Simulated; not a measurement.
# Cu2P2O6, LDA +U: a self-consistent calculation at fixed positions

Program: an electronic-structure code (development build), plane waves with its own PAW datasets. The cell is a known structure type with other elements put in, at an estimated volume. It was generated, and needn't be a real material.

## Input

Lengths are in Å, energies in eV and positions fractional. Keys for the starting density, mixing and convergence are left out.

```yaml
crystal:
  lattice:
    - [5.0259676, 0.0, 0.0]
    - [-2.5129838, 4.35261613, 0.0]
    - [-2.5129838, 1.45086872, 5.35288422]
  atoms:
    - { symbol: Cu, position: [0.0, 0.0, 0.0] }
    - { symbol: Cu, position: [0.5, 0.5, 0.5] }
    - { symbol: P, position: [0.25, 0.75, 0.75] }
    - { symbol: P, position: [0.75, 0.25, 0.25] }
    - { symbol: O, position: [0.9701, 0.4701, 0.75] }
    - { symbol: O, position: [0.5299, 0.75, 0.75] }
    - { symbol: O, position: [0.25, 0.0299, 0.75] }
    - { symbol: O, position: [0.0299, 0.5299, 0.25] }
    - { symbol: O, position: [0.4701, 0.25, 0.25] }
    - { symbol: O, position: [0.75, 0.9701, 0.25] }
kpoints:
  mp_grid: { grid: [4, 4, 4], shift: [0.0, 0.0, 0.5] }
magnetization:
  spin_polarized: true
scf:
  occupations: { method: fermi_dirac }
hamiltonian:
  pseudopotentials: { kind: paw }
  xc: lda
  hubbard:
    projectors: all-electron-ortho-atomic
    sites: [{ species: Cu, l: d, u_eff: 6.28 }]
basis:
  ecutwfc: 420
```

## Result

- Free energy: -17890.1610 eV per cell, -1789.0161 eV per atom (its zero depends on the PAW datasets)
- Energy extrapolated to zero smearing: -17890.1609 eV per cell
- Valence electrons: 84
- k-points at the start of the run: 32 (the crystal's symmetry wasn't imposed)
- Spin: collinear, with every site's spin moment under 0.01 μB

Electrons near each atom are the smooth valence density's integral over a sphere (radii in Å: Cu 1.40, P 1.39, O 0.95). The spheres may overlap, only waves up to 11 Å⁻¹ are summed, and the values aren't ionic charges.

| Atom | Electrons |
|---|---|
| Cu 1 | 18.31 |
| Cu 2 | 18.31 |
| P 3 | 10.46 |
| P 4 | 10.46 |
| O 5 | 5.95 |
| O 6 | 5.95 |
| O 7 | 5.95 |
| O 8 | 5.95 |
| O 9 | 5.95 |
| O 10 | 5.95 |

Long-wave Fourier components of the smooth valence density, as its integral over the cell times exp(-iG·r), in electrons:

| h k l | d, Å | Re | Im |
|---|---|---|---|
| 1 0 -1 | 3.826 | 21.0 | 0.00 |
| 1 -1 0 | 3.826 | 21.0 | 0.00 |
| 0 1 1 | 3.826 | 21.0 | 0.00 |
| 0 1 -1 | 2.951 | 37.7 | 0.00 |
| 1 0 1 | 2.951 | 37.7 | 0.00 |
| 1 -1 -2 | 2.951 | 37.7 | 0.00 |
| 0 0 2 | 2.676 | 0.24 | 0.00 |
| 1 1 0 | 2.513 | 18.5 | 0.00 |
| 1 -2 -1 | 2.513 | 18.5 | 0.00 |
| 2 -1 -1 | 2.513 | 18.5 | 0.00 |
| 1 1 -1 | 2.275 | -16.5 | 0.00 |
| 1 -2 0 | 2.275 | 16.5 | 0.00 |
| 2 -1 0 | 2.275 | -16.5 | 0.00 |
| 2 -1 -2 | 2.275 | 16.5 | 0.00 |

This state isn't known to be the ground state.
